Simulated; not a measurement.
# Pr2W2Ge6, r2SCAN +U: a self-consistent calculation at fixed positions

Program: an electronic-structure code (development build), plane waves with its own PAW datasets. The cell is a known structure type with other elements put in, at an estimated volume. It was generated, and needn't be a real material.

## Input

Lengths are in Å, energies in eV and positions fractional. Keys for the starting density, mixing and convergence are left out.

```yaml
crystal:
  lattice:
    - [3.122688, 5.408652, 0.0]
    - [-3.122688, 5.408652, 0.0]
    - [0.0, 0.0, 5.800279]
  atoms:
    - { symbol: Pr, position: [0.3333, 0.3334, 0.75] }
    - { symbol: Pr, position: [0.6666, 0.6667, 0.25] }
    - { symbol: W, position: [0.0, 0.0, 0.0] }
    - { symbol: W, position: [0.0, 0.0, 0.5] }
    - { symbol: Ge, position: [0.19335, 0.19335, 0.25] }
    - { symbol: Ge, position: [0.80665, 0.3867, 0.75] }
    - { symbol: Ge, position: [0.6133, 0.19335, 0.25] }
    - { symbol: Ge, position: [0.80665, 0.80665, 0.75] }
    - { symbol: Ge, position: [0.19335, 0.6133, 0.25] }
    - { symbol: Ge, position: [0.3867, 0.80665, 0.75] }
kpoints:
  mp_grid: { grid: [4, 4, 3], shift: [0.0, 0.0, 0.0] }
magnetization:
  spin_polarized: false
scf:
  occupations: { method: fermi_dirac }
hamiltonian:
  pseudopotentials: { kind: paw }
  xc: r2scan
  hubbard:
    projectors: all-electron-ortho-atomic
    sites: [{ species: Pr, l: f, u_eff: 4.8 }, { species: W, l: d, u_eff: 2.9 }]
basis:
  ecutwfc: 500
```

## Result

- Free energy: -60500.3979 eV per cell, -6050.0398 eV per atom (its zero depends on the PAW datasets)
- Energy extrapolated to zero smearing: -60500.3340 eV per cell
- Valence electrons: 138
- k-points at the start of the run: 26 (the crystal's symmetry wasn't imposed)
- Spin: not polarised

Electrons near each atom are the smooth valence density's integral over a sphere (radii in Å: Pr 1.40, W 1.40, Ge 1.40). The spheres may overlap, only waves up to 11 Å⁻¹ are summed, and the values aren't ionic charges.

| Atom | Electrons |
|---|---|
| Pr 1 | 10.39 |
| Pr 2 | 10.39 |
| W 3 | 12.70 |
| W 4 | 12.70 |
| Ge 5 | 13.24 |
| Ge 6 | 13.24 |
| Ge 7 | 13.24 |
| Ge 8 | 13.24 |
| Ge 9 | 13.24 |
| Ge 10 | 13.24 |

Eigenvalues of the Hubbard occupation matrices (for one spin):

- Pr 1 4f: 0.01 0.01 0.02 0.02 0.02 0.02 0.99
- Pr 2 4f: 0.01 0.01 0.02 0.02 0.02 0.02 0.99
- W 3 5d: 0.46 0.46 0.57 0.57 0.58
- W 4 5d: 0.46 0.46 0.57 0.57 0.58

Long-wave Fourier components of the smooth valence density, as its integral over the cell times exp(-iG·r), in electrons:

| h k l | d, Å | Re | Im |
|---|---|---|---|
| 0 1 0 | 5.409 | 11.6 | 0.00 |
| 1 0 0 | 5.409 | 11.6 | 0.00 |
| 1 1 0 | 5.409 | 11.6 | 0.00 |
| 0 1 1 | 3.956 | -13.9 | 0.00 |
| 0 1 -1 | 3.956 | 13.9 | 0.00 |
| 1 0 1 | 3.956 | -13.9 | 0.00 |
| 1 0 -1 | 3.956 | 13.9 | 0.00 |
| 1 1 1 | 3.956 | 13.9 | 0.00 |
| 1 1 -1 | 3.956 | -13.9 | 0.00 |
| 1 -1 0 | 3.123 | 12.0 | 0.01 |
| 1 2 0 | 3.123 | 12.0 | 0.00 |
| 2 1 0 | 3.123 | 12.0 | 0.00 |
| 0 0 2 | 2.900 | -53.1 | 0.00 |
| 0 2 0 | 2.704 | -16.6 | 0.00 |

This state isn't known to be the ground state.
